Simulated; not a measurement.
# Co2O4, PBE: a self-consistent calculation at fixed positions

Program: an electronic-structure code (development build), plane waves with its own PAW datasets. The cell is a known structure type with other elements put in, at an estimated volume. It was generated, and needn't be a real material.

## Input

Lengths are in Å, energies in eV and positions fractional. Keys for the starting density, mixing and convergence are left out.

```yaml
crystal:
  lattice:
    - [4.55150566, 0.0, 0.0]
    - [0.0, 4.55150566, 0.0]
    - [0.0, 0.0, 2.99193988]
  atoms:
    - { symbol: Co, position: [0.0, 0.0, 0.0], spin: 5.0 }
    - { symbol: Co, position: [0.5, 0.5, 0.5], spin: 5.0 }
    - { symbol: O, position: [0.304, 0.304, 0.0] }
    - { symbol: O, position: [0.696, 0.696, 0.0] }
    - { symbol: O, position: [0.804, 0.196, 0.5] }
    - { symbol: O, position: [0.196, 0.804, 0.5] }
kpoints:
  mp_grid: { grid: [4, 4, 6], shift: [0.5, 0.5, 0.0] }
magnetization:
  spin_polarized: true
scf:
  occupations: { method: fermi_dirac }
hamiltonian:
  pseudopotentials: { kind: paw }
  xc: pbe
basis:
  ecutwfc: 420
```

## Result

- Free energy: -12516.9218 eV per cell, -2086.1536 eV per atom (its zero depends on the PAW datasets)
- Energy extrapolated to zero smearing: -12516.8594 eV per cell
- Valence electrons: 58
- k-points at the start of the run: 12
- Spin: collinear
- Total spin moment of the cell: about 2.8 μB

Electrons near each atom are the smooth valence density's integral over a sphere (radii in Å: Co 1.39, O 0.95). The spheres may overlap, only waves up to 11 Å⁻¹ are summed, and the values aren't ionic charges. The spin moments are the program's own, from other spheres that don't overlap.

| Atom | Electrons | Spin moment, μB |
|---|---|---|
| Co 1 | 17.30 | 0.92 |
| Co 2 | 17.30 | 0.92 |
| O 3 | 5.53 | 0.20 |
| O 4 | 5.53 | 0.20 |
| O 5 | 5.53 | 0.20 |
| O 6 | 5.53 | 0.20 |

Long-wave Fourier components of the smooth valence density, as the integral over the cell of the density times exp(-iG·r), in electrons:

| h k l | d, Å | Re | Im |
|---|---|---|---|
| 1 1 0 | 3.218 | 27.5 | 0.00 |
| 1 -1 0 | 3.218 | 27.5 | 0.00 |
| 0 1 1 | 2.500 | 17.3 | 0.00 |
| 0 1 -1 | 2.500 | 17.3 | 0.00 |
| 1 0 1 | 2.500 | 17.3 | 0.00 |
| 1 0 -1 | 2.500 | 17.3 | 0.00 |
| 0 2 0 | 2.276 | 10.3 | 0.00 |
| 2 0 0 | 2.276 | 10.3 | 0.00 |
| 1 1 1 | 2.191 | -11.8 | 0.00 |
| 1 1 -1 | 2.191 | -11.8 | 0.00 |
| 1 -1 1 | 2.191 | 11.8 | 0.00 |
| 1 -1 -1 | 2.191 | 11.8 | 0.00 |
| 1 2 0 | 2.035 | 7.22 | 0.00 |
| 1 -2 0 | 2.035 | -7.22 | 0.00 |

This state isn't known to be the ground state.
